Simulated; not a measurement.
# Sb2Au2Na4, PBE with spin-orbit coupling: a self-consistent calculation at fixed positions

Program: an electronic-structure code (development build), plane waves with its own PAW datasets. The cell matches entry 7209394 of the Crystallography Open Database, at 0.987 times its volume per atom.

## Input

Lengths are in Å, energies in eV and positions fractional. Keys for the starting density, mixing and convergence are left out.

```yaml
crystal:
  lattice:
    - [4.61937344, 3.76459769, 0.0]
    - [4.61937344, -3.76459769, 0.0]
    - [0.0, 0.0, -5.81566122]
  atoms:
    - { symbol: Sb, position: [0.2076, 0.7924, 0.75] }
    - { symbol: Sb, position: [0.7924, 0.2076, 0.25] }
    - { symbol: Au, position: [0.5, 0.5, 0.0] }
    - { symbol: Au, position: [0.5, 0.5, 0.5] }
    - { symbol: Na, position: [0.6614, 0.9836, 0.75] }
    - { symbol: Na, position: [0.3386, 0.0164, 0.25] }
    - { symbol: Na, position: [0.9836, 0.6614, 0.25] }
    - { symbol: Na, position: [0.0164, 0.3386, 0.75] }
kpoints:
  mp_grid: { grid: [3, 3, 3], shift: [0.0, 0.0, 0.5] }
magnetization:
  noncollinear: true
  spin_orbit: true
scf:
  occupations: { method: fermi_dirac }
hamiltonian:
  pseudopotentials: { kind: paw_fr }
  xc: pbe
basis:
  ecutwfc: 420
```

## Result

- Free energy: -45296.8853 eV per cell, -5662.1107 eV per atom (its zero depends on the PAW datasets)
- Energy extrapolated to zero smearing: -45296.8837 eV per cell
- Valence electrons: 104
- k-points at the start of the run: 8
- Spin: spinor wavefunctions, with every site's spin moment under 0.01 μB

Electrons near each atom are the smooth valence density's integral over a sphere (radii in Å: Sb 1.40, Au 1.40, Na 1.40). The spheres may overlap, only waves up to 11 Å⁻¹ are summed, and the values aren't ionic charges.

| Atom | Electrons |
|---|---|
| Sb 1 | 13.25 |
| Sb 2 | 13.25 |
| Au 3 | 17.88 |
| Au 4 | 17.88 |
| Na 5 | 8.25 |
| Na 6 | 8.25 |
| Na 7 | 8.25 |
| Na 8 | 8.25 |

Long-wave Fourier components of the smooth valence density, as its integral over the cell times exp(-iG·r), in electrons:

| h k l | d, Å | Re | Im |
|---|---|---|---|
| 0 1 0 | 5.837 | -18.9 | 0.00 |
| 1 0 0 | 5.837 | -18.9 | 0.00 |
| 1 1 0 | 4.619 | 35.5 | 0.00 |
| 0 1 1 | 4.120 | -10.4 | 0.00 |
| 0 1 -1 | 4.120 | 10.4 | 0.00 |
| 1 0 1 | 4.120 | 10.4 | 0.00 |
| 1 0 -1 | 4.120 | -10.4 | 0.00 |
| 1 -1 0 | 3.765 | -3.16 | 0.00 |
| 1 -1 1 | 3.160 | -14.8 | 0.00 |
| 1 -1 -1 | 3.160 | 14.8 | 0.00 |
| 0 2 0 | 2.918 | 15.0 | 0.00 |
| 2 0 0 | 2.918 | 15.0 | 0.00 |
| 0 0 2 | 2.908 | -20.8 | 0.00 |
| 1 2 0 | 2.850 | -31.3 | 0.00 |

This state isn't known to be the ground state.
